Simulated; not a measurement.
# NaAl2, r2SCAN: a self-consistent calculation at fixed positions

Program: an electronic-structure code (development build), plane waves with its own PAW datasets. The cell is a known structure type with other elements put in, at an estimated volume. It was generated, and needn't be a real material.

## Input

Lengths are in Å, energies in eV and positions fractional. Keys for the starting density, mixing and convergence are left out.

```yaml
crystal:
  lattice:
    - [0.0, 3.122451, 3.122451]
    - [3.122451, 0.0, 3.122451]
    - [3.122451, 3.122451, 0.0]
  atoms:
    - { symbol: Na, position: [0.0, 0.0, 0.0] }
    - { symbol: Al, position: [0.25, 0.25, 0.25] }
    - { symbol: Al, position: [0.75, 0.75, 0.75] }
kpoints:
  mp_grid: { grid: [5, 5, 5], shift: [0.0, 0.0, 0.0] }
magnetization:
  spin_polarized: false
scf:
  occupations: { method: fermi_dirac, width: 0.054 }
  lower_state_search: "off"
hamiltonian:
  pseudopotentials: { kind: paw }
  xc: r2scan
basis:
  ecutwfc: 500
```

## Result

- Free energy: -2566.8869 eV per cell, -855.6290 eV per atom (its zero depends on the PAW datasets)
- Energy extrapolated to zero smearing: -2566.8793 eV per cell
- Valence electrons: 15
- k-points at the start of the run: 10
- Spin: not polarised

Electrons near each atom are the smooth valence density's integral over a sphere (radii in Å: Na 1.40, Al 1.40). The spheres may overlap, only waves up to 11 Å⁻¹ are summed, and the values aren't ionic charges.

| Atom | Electrons |
|---|---|
| Na 1 | 8.73 |
| Al 2 | 1.87 |
| Al 3 | 1.87 |

Long-wave Fourier components of the smooth valence density, as its integral over the cell times exp(-iG·r), in electrons:

| h k l | d, Å | Re | Im |
|---|---|---|---|
| 0 0 1 | 3.606 | 7.07 | 0.00 |
| 0 1 0 | 3.606 | 7.07 | 0.00 |
| 1 0 0 | 3.606 | 7.07 | 0.00 |
| 1 1 1 | 3.606 | 7.07 | 0.00 |
| 0 1 1 | 3.123 | 5.69 | 0.00 |
| 1 0 1 | 3.123 | 5.69 | 0.00 |
| 1 1 0 | 3.123 | 5.69 | 0.00 |
| 0 1 -1 | 2.208 | 5.57 | 0.00 |
| 1 0 -1 | 2.208 | 5.57 | 0.00 |
| 1 1 2 | 2.208 | 5.57 | 0.00 |
| 1 2 1 | 2.208 | 5.57 | 0.00 |
| 1 -1 0 | 2.208 | 5.57 | 0.00 |
| 2 1 1 | 2.208 | 5.57 | 0.00 |
| 1 1 -1 | 1.883 | 5.07 | 0.00 |

This state isn't known to be the ground state.
